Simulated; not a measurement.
# Ga, a composed functional: a self-consistent calculation at fixed positions

Program: an electronic-structure code (development build), plane waves with its own PAW datasets. The system is an isolated atom, molecule or cluster in a periodic box.

## Input

Lengths are in Å, energies in eV and positions fractional. Keys for the starting density, mixing and convergence are left out.

```yaml
crystal:
  lattice:
    - [8.983536, 0.0, 0.0]
    - [0.0, 11.494489, 0.0]
    - [0.0, 0.0, 8.512779]
  atoms:
    - { symbol: Ga, position: [0.66381, 0.004889, 0.701297] }
kpoints:
  mp_grid: { grid: [1, 1, 1], shift: [0.0, 0.0, 0.0] }
magnetization:
  spin_polarized: false
scf:
  occupations: { method: cold, width: 0.091 }
  lower_state_search: "off"
hamiltonian:
  pseudopotentials: { kind: paw }
  xc: { exchange: { rpw86: 0.41, b88: 0.59 }, correlation: pbe }
basis:
  ecutwfc: 420
```

## Result

- Free energy: -3798.5267 eV per cell, -3798.5267 eV per atom (its zero depends on the PAW datasets)
- Energy extrapolated to zero smearing: -3798.5043 eV per cell
- Valence electrons: 13
- k-points at the start of the run: 1
- Spin: not polarised

Electrons near each atom are the smooth valence density's integral over a sphere (radii in Å: Ga 1.40). The spheres may overlap, only waves up to 11 Å⁻¹ are summed, and the values aren't ionic charges.

| Atom | Electrons |
|---|---|
| Ga 1 | 11.50 |

Long-wave Fourier components of the smooth valence density, as its integral over the cell times exp(-iG·r), in electrons:

| h k l | d, Å | Re | Im |
|---|---|---|---|
| 0 1 0 | 11.495 | 12.5 | -0.38 |
| 1 0 0 | 8.983 | -6.33 | 10.5 |
| 0 0 1 | 8.513 | -3.68 | 11.7 |
| 1 1 0 | 7.078 | -5.81 | 10.4 |
| 1 -1 0 | 7.078 | -6.43 | 9.98 |
| 0 1 1 | 6.841 | -3.22 | 11.4 |
| 0 1 -1 | 6.841 | -3.91 | -11.2 |
| 1 0 1 | 6.179 | -7.70 | -8.73 |
| 1 0 -1 | 6.179 | 11.3 | 2.71 |
| 0 2 0 | 5.747 | 11.3 | -0.70 |
| 1 1 1 | 5.443 | -7.73 | -8.23 |
| 1 1 -1 | 5.443 | 11.1 | 2.30 |
| 1 -1 1 | 5.443 | -7.21 | -8.69 |
| 1 -1 -1 | 5.443 | 10.9 | 2.97 |

This state isn't known to be the ground state.
